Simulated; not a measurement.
# Cl6MnNb, a composed functional: a self-consistent calculation at fixed positions

Program: an electronic-structure code (development build), plane waves with its own PAW datasets. The cell is a known structure type with other elements put in, at an estimated volume. It was generated, and needn't be a real material.

## Input

Lengths are in Å, energies in eV and positions fractional. Keys for the starting density, mixing and convergence are left out.

```yaml
crystal:
  lattice:
    - [3.48692132, 6.03951811, 0.0]
    - [-3.48692132, 6.03951811, 0.0]
    - [0.0, -4.02634541, 6.0960415]
  atoms:
    - { symbol: Cl, position: [0.3557, 0.1713, 0.2649] }
    - { symbol: Cl, position: [0.7379, 0.3557, 0.2649] }
    - { symbol: Cl, position: [0.1713, 0.7379, 0.2649] }
    - { symbol: Cl, position: [0.6443, 0.8287, 0.7351] }
    - { symbol: Cl, position: [0.2621, 0.6443, 0.7351] }
    - { symbol: Cl, position: [0.8287, 0.2621, 0.7351] }
    - { symbol: Mn, position: [0.0, 0.0, 0.0] }
    - { symbol: Nb, position: [0.5, 0.5, 0.5] }
kpoints:
  mp_grid: { grid: [3, 3, 3], shift: [0.0, 0.0, 0.0] }
magnetization:
  spin_polarized: false
scf:
  occupations: { method: fermi_dirac }
  lower_state_search: "off"
hamiltonian:
  pseudopotentials: { kind: paw }
  xc: { exchange: { rpbe: 0.46, pbe: 0.54 }, correlation: lda }
total_charge: -2
basis:
  ecutwfc: 420
```

## Result

- Free energy: -15126.0338 eV per cell, -1890.7542 eV per atom (its zero depends on the PAW datasets)
- Energy extrapolated to zero smearing: -15125.8251 eV per cell
- Valence electrons: 72
- k-points at the start of the run: 6
- Spin: not polarised

Electrons near each atom are the smooth valence density's integral over a sphere (radii in Å: Cl 1.28, Mn 1.40, Nb 1.40). The spheres may overlap, only waves up to 11 Å⁻¹ are summed, and the values aren't ionic charges.

| Atom | Electrons |
|---|---|
| Cl 1 | 6.32 |
| Cl 2 | 6.32 |
| Cl 3 | 6.32 |
| Cl 4 | 6.32 |
| Cl 5 | 6.32 |
| Cl 6 | 6.32 |
| Mn 7 | 13.93 |
| Nb 8 | 11.37 |

Long-wave Fourier components of the smooth valence density, as its integral over the cell times exp(-iG·r), in electrons:

| h k l | d, Å | Re | Im |
|---|---|---|---|
| 0 0 1 | 6.096 | -0.64 | 0.00 |
| 0 1 0 | 5.735 | 0.25 | 0.00 |
| 1 0 0 | 5.735 | 0.25 | 0.00 |
| 1 1 -1 | 5.735 | 0.25 | 0.00 |
| 0 1 -1 | 5.040 | 30.4 | 0.00 |
| 1 0 -1 | 5.040 | 30.4 | 0.00 |
| 1 1 0 | 5.040 | 30.4 | 0.00 |
| 0 1 1 | 3.645 | 13.8 | 0.00 |
| 1 0 1 | 3.645 | 13.8 | 0.00 |
| 1 1 -2 | 3.645 | 13.8 | 0.00 |
| 1 -1 0 | 3.487 | 8.36 | 0.00 |
| 1 2 -1 | 3.487 | 8.36 | 0.00 |
| 2 1 -1 | 3.487 | 8.36 | 0.00 |
| 0 1 -2 | 3.129 | 4.30 | 0.00 |

This state isn't known to be the ground state.
